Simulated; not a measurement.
# Mn2Ru2O8, a composed functional: a self-consistent calculation at fixed positions

Program: an electronic-structure code (development build), plane waves with its own PAW datasets. The cell is a known structure type with other elements put in, at an estimated volume. It was generated, and needn't be a real material.

## Input

Lengths are in Å, energies in eV and positions fractional. Keys for the starting density, mixing and convergence are left out.

```yaml
crystal:
  lattice:
    - [2.819785, 4.267713, 0.0]
    - [2.819785, -4.267713, 0.0]
    - [0.0, 0.0, -6.581951]
  atoms:
    - { symbol: Mn, position: [0.0, 0.0, 0.0] }
    - { symbol: Mn, position: [0.0, 0.0, 0.5] }
    - { symbol: Ru, position: [0.36038, 0.63962, 0.75] }
    - { symbol: Ru, position: [0.63962, 0.36038, 0.25] }
    - { symbol: O, position: [0.2474, 0.7526, 0.9586] }
    - { symbol: O, position: [0.7526, 0.2474, 0.4586] }
    - { symbol: O, position: [0.7526, 0.2474, 0.0414] }
    - { symbol: O, position: [0.2474, 0.7526, 0.5414] }
    - { symbol: O, position: [0.7188, 0.7738, 0.75] }
    - { symbol: O, position: [0.2812, 0.2262, 0.25] }
    - { symbol: O, position: [0.7738, 0.7188, 0.25] }
    - { symbol: O, position: [0.2262, 0.2812, 0.75] }
kpoints:
  mp_grid: { grid: [4, 4, 3], shift: [0.0, 0.0, 0.0] }
magnetization:
  spin_polarized: false
scf:
  occupations: { method: methfessel_paxton, width: 0.0988 }
  lower_state_search: "off"
hamiltonian:
  pseudopotentials: { kind: paw }
  xc: { exchange: slater, correlation: lyp }
basis:
  ecutwfc: 420
```

## Result

- Free energy: -23413.8165 eV per cell, -1951.1514 eV per atom (its zero depends on the PAW datasets)
- Energy extrapolated to zero smearing: -23413.8165 eV per cell
- Valence electrons: 110
- k-points at the start of the run: 14
- Spin: not polarised

Electrons near each atom are the smooth valence density's integral over a sphere (radii in Å: Mn 1.40, Ru 1.40, O 0.95). The spheres may overlap, only waves up to 11 Å⁻¹ are summed, and the values aren't ionic charges.

| Atom | Electrons |
|---|---|
| Mn 1 | 14.28 |
| Mn 2 | 14.28 |
| Ru 3 | 17.83 |
| Ru 4 | 17.83 |
| O 5 | 5.71 |
| O 6 | 5.71 |
| O 7 | 5.71 |
| O 8 | 5.71 |
| O 9 | 5.74 |
| O 10 | 5.74 |
| O 11 | 5.74 |
| O 12 | 5.74 |

Long-wave Fourier components of the smooth valence density, as its integral over the cell times exp(-iG·r), in electrons:

| h k l | d, Å | Re | Im |
|---|---|---|---|
| 0 1 0 | 4.705 | 9.09 | 0.00 |
| 1 0 0 | 4.705 | 9.09 | 0.00 |
| 1 -1 0 | 4.268 | 18.5 | 0.00 |
| 0 1 1 | 3.828 | -22.3 | 0.00 |
| 0 1 -1 | 3.828 | 22.3 | 0.00 |
| 1 0 1 | 3.828 | 22.3 | 0.00 |
| 1 0 -1 | 3.828 | -22.3 | 0.00 |
| 1 -1 1 | 3.581 | -27.4 | 0.00 |
| 1 -1 -1 | 3.581 | 27.4 | 0.00 |
| 0 0 2 | 3.291 | -0.93 | 0.00 |
| 1 1 0 | 2.820 | 37.5 | 0.00 |
| 0 1 2 | 2.697 | 30.8 | 0.00 |
| 0 1 -2 | 2.697 | 30.8 | 0.00 |
| 1 0 2 | 2.697 | 30.8 | 0.00 |

This state isn't known to be the ground state.
